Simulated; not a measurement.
# Ge2HoRh2, PBE +U: a self-consistent calculation at fixed positions

Program: an electronic-structure code (development build), plane waves with its own PAW datasets. The cell is a known structure type with other elements put in, then strained and with its atoms displaced. It was generated, and needn't be a real material.

## Input

Lengths are in Å, energies in eV and positions fractional. Keys for the starting density, mixing and convergence are left out.

```yaml
crystal:
  lattice:
    - [-0.016246, 4.22095, 0.058778]
    - [4.170638, -0.016246, 0.068506]
    - [1.992322, 2.029531, -5.110276]
  atoms:
    - { symbol: Ge, position: [0.354638, 0.353897, 0.25482] }
    - { symbol: Ge, position: [0.623422, 0.608769, 0.744343] }
    - { symbol: Ho, position: [0.984299, 0.026296, 0.985628] }
    - { symbol: Rh, position: [0.74134, 0.250174, 0.529284] }
    - { symbol: Rh, position: [0.255828, 0.735757, 0.492416] }
kpoints:
  mp_grid: { grid: [5, 5, 4], shift: [0.0, 0.0, 0.0] }
magnetization:
  spin_polarized: true
scf:
  occupations: { method: fermi_dirac, width: 0.0842 }
hamiltonian:
  pseudopotentials: { kind: paw }
  xc: pbe
  hubbard:
    projectors: all-electron-ortho-atomic
    sites: [{ species: Ho, l: f, u_eff: 3.67 }]
basis:
  ecutwfc: 420
```

## Result

- Free energy: -32718.3534 eV per cell, -6543.6707 eV per atom (its zero depends on the PAW datasets)
- Energy extrapolated to zero smearing: -32718.3064 eV per cell
- Valence electrons: 83
- k-points at the start of the run: 51
- Spin: collinear
- Total spin moment of the cell: about 3.6 μB

Electrons near each atom are the smooth valence density's integral over a sphere (radii in Å: Ge 1.40, Ho 1.40, Rh 1.40). The spheres may overlap, only waves up to 11 Å⁻¹ are summed, and the values aren't ionic charges. The spin moments are the program's own, from other spheres that don't overlap.

| Atom | Electrons | Spin moment, μB |
|---|---|---|
| Ge 1 | 13.31 | 0.00 |
| Ge 2 | 13.54 | 0.00 |
| Ho 3 | 18.79 | 3.63 |
| Rh 4 | 16.52 | 0.00 |
| Rh 5 | 16.47 | -0.01 |

Eigenvalues of the Hubbard occupation matrices (spin up; spin down):

- Ho 3 4f: 1.00 1.00 1.00 1.00 1.00 1.00 1.00; 0.00 0.00 0.00 0.40 1.00 1.00 1.00

Long-wave Fourier components of the smooth valence density, as its integral over the cell times exp(-iG·r), in electrons:

| h k l | d, Å | Re | Im |
|---|---|---|---|
| 0 0 1 | 5.170 | -11.9 | 3.54 |
| 1 0 0 | 3.946 | -0.14 | 0.54 |
| 0 1 0 | 3.912 | -0.89 | -4.45 |
| 1 0 1 | 3.869 | -2.34 | 1.92 |
| 0 1 1 | 3.823 | 4.57 | -3.09 |
| 1 -1 0 | 2.978 | 10.9 | 3.32 |
| 1 1 1 | 2.953 | 11.1 | 4.26 |
| 1 0 -1 | 2.707 | 29.6 | 1.27 |
| 0 1 -1 | 2.701 | 24.0 | -1.78 |
| 1 0 2 | 2.633 | 27.9 | 3.87 |
| 0 1 2 | 2.614 | 20.0 | 2.28 |
| 1 1 0 | 2.613 | 29.6 | -0.08 |
| 0 0 2 | 2.585 | 12.0 | -0.40 |
| 1 -1 1 | 2.585 | 30.0 | 2.24 |

This state isn't known to be the ground state. An open f shell has many self-consistent states, and a run often ends in a higher one.
